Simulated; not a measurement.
# TlTiO3, r2SCAN: a self-consistent calculation at fixed positions

Program: an electronic-structure code (development build), plane waves with its own PAW datasets. The cell is a known structure type with other elements put in, at an estimated volume. It was generated, and needn't be a real material.

## Input

Lengths are in Å, energies in eV and positions fractional. Keys for the starting density, mixing and convergence are left out.

```yaml
crystal:
  lattice:
    - [3.9226986, 0.0, 0.0]
    - [0.0, 3.9226986, 0.0]
    - [0.0, 0.0, 4.19232713]
  atoms:
    - { symbol: Tl, position: [0.0, 0.0, 0.0] }
    - { symbol: Ti, position: [0.5, 0.5, 0.541] }
    - { symbol: O, position: [0.5, 0.5, 0.1148] }
    - { symbol: O, position: [0.5, 0.0, 0.6208] }
    - { symbol: O, position: [0.0, 0.5, 0.6208] }
kpoints:
  mp_grid: { grid: [5, 5, 4], shift: [0.0, 0.0, 0.0] }
magnetization:
  spin_polarized: false
scf:
  occupations: { method: gaussian, width: 0.0259 }
  lower_state_search: "off"
hamiltonian:
  pseudopotentials: { kind: paw }
  xc: r2scan
basis:
  ecutwfc: 500
```

## Result

- Free energy: -15671.6545 eV per cell, -3134.3309 eV per atom (its zero depends on the PAW datasets)
- Energy extrapolated to zero smearing: -15671.6537 eV per cell
- Valence electrons: 43
- k-points at the start of the run: 18
- Spin: not polarised

Electrons near each atom are the smooth valence density's integral over a sphere (radii in Å: Tl 1.40, Ti 1.40, O 0.95). The spheres may overlap, only waves up to 11 Å⁻¹ are summed, and the values aren't ionic charges.

| Atom | Electrons |
|---|---|
| Tl 1 | 11.06 |
| Ti 2 | 11.83 |
| O 3 | 5.67 |
| O 4 | 5.70 |
| O 5 | 5.70 |

Long-wave Fourier components of the smooth valence density, as its integral over the cell times exp(-iG·r), in electrons:

| h k l | d, Å | Re | Im |
|---|---|---|---|
| 0 0 1 | 4.192 | -3.15 | 5.94 |
| 0 1 0 | 3.923 | -4.93 | 0.00 |
| 1 0 0 | 3.923 | -4.93 | 0.00 |
| 0 1 1 | 2.864 | 9.95 | 1.15 |
| 0 1 -1 | 2.864 | 9.95 | -1.15 |
| 1 0 1 | 2.864 | 9.95 | 1.15 |
| 1 0 -1 | 2.864 | 9.95 | -1.15 |
| 1 1 0 | 2.774 | 8.71 | 0.00 |
| 1 -1 0 | 2.774 | 8.71 | 0.00 |
| 1 1 1 | 2.313 | 7.48 | -5.99 |
| 1 1 -1 | 2.313 | 7.48 | 5.99 |
| 1 -1 1 | 2.313 | 7.48 | -5.99 |
| 1 -1 -1 | 2.313 | 7.48 | 5.99 |
| 0 0 2 | 2.096 | 9.35 | -12.2 |

This state isn't known to be the ground state.
